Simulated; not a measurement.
# Be2Sc2F8C, r2SCAN: a self-consistent calculation at fixed positions

Program: an electronic-structure code (development build), plane waves with its own PAW datasets. The cell is a known structure type with other elements put in, at an estimated volume. It was generated, and needn't be a real material.

## Input

Lengths are in Å, energies in eV and positions fractional. Keys for the starting density, mixing and convergence are left out.

```yaml
crystal:
  lattice:
    - [4.942664, 0.0, 0.0]
    - [-2.471332, 4.280474, 0.0]
    - [-2.471332, 1.426822, 6.191541]
  atoms:
    - { symbol: Be, position: [0.407, 0.593, 0.221] }
    - { symbol: Be, position: [0.593, 0.407, 0.779] }
    - { symbol: Sc, position: [0.206, 0.794, 0.618] }
    - { symbol: Sc, position: [0.794, 0.206, 0.382] }
    - { symbol: F, position: [0.33, 0.67, 0.99] }
    - { symbol: F, position: [0.67, 0.33, 0.01] }
    - { symbol: C, position: [0.0, 0.0, 0.0] }
    - { symbol: F, position: [0.277, 0.723, 0.293] }
    - { symbol: F, position: [0.277, 0.261, 0.293] }
    - { symbol: F, position: [0.739, 0.723, 0.293] }
    - { symbol: F, position: [0.723, 0.277, 0.707] }
    - { symbol: F, position: [0.261, 0.277, 0.707] }
    - { symbol: F, position: [0.723, 0.739, 0.707] }
kpoints:
  mp_grid: { grid: [4, 4, 3], shift: [0.0, 0.0, 0.5] }
magnetization:
  spin_polarized: false
scf:
  occupations: { method: fermi_dirac }
  lower_state_search: "off"
hamiltonian:
  pseudopotentials: { kind: paw }
  xc: r2scan
basis:
  ecutwfc: 500
```

## Result

- Free energy: -11201.5270 eV per cell, -861.6559 eV per atom (its zero depends on the PAW datasets)
- Energy extrapolated to zero smearing: -11201.3395 eV per cell
- Valence electrons: 86
- k-points at the start of the run: 17
- Spin: not polarised

Electrons near each atom are the smooth valence density's integral over a sphere (radii in Å: Be 1.31, Sc 1.40, F 0.96, C 1.06). The spheres may overlap, only waves up to 11 Å⁻¹ are summed, and the values aren't ionic charges.

| Atom | Electrons |
|---|---|
| Be 1 | 9.66 |
| Be 2 | 9.66 |
| Sc 3 | 9.34 |
| Sc 4 | 9.34 |
| F 5 | 6.84 |
| F 6 | 6.84 |
| C 7 | 2.95 |
| F 8 | 6.86 |
| F 9 | 6.86 |
| F 10 | 6.86 |
| F 11 | 6.86 |
| F 12 | 6.86 |
| F 13 | 6.86 |

Long-wave Fourier components of the smooth valence density, as its integral over the cell times exp(-iG·r), in electrons:

| h k l | d, Å | Re | Im |
|---|---|---|---|
| 0 0 1 | 6.191 | -6.72 | 0.00 |
| 0 1 0 | 4.171 | -5.54 | 0.00 |
| 1 0 0 | 4.171 | -5.54 | 0.00 |
| 1 -1 -1 | 4.171 | -5.54 | 0.00 |
| 0 1 1 | 3.887 | -3.22 | 0.00 |
| 1 -1 0 | 3.887 | -3.22 | 0.00 |
| 1 0 -1 | 3.887 | -3.22 | 0.00 |
| 0 1 -1 | 3.147 | -6.81 | 0.00 |
| 1 0 1 | 3.147 | -6.81 | 0.00 |
| 1 -1 -2 | 3.147 | -6.81 | 0.00 |
| 0 0 2 | 3.096 | -14.8 | 0.00 |
| 1 0 -2 | 2.806 | 6.84 | 0.00 |
| 1 -1 1 | 2.806 | 6.84 | 0.00 |
| 0 1 2 | 2.806 | 6.84 | 0.00 |

This state isn't known to be the ground state.
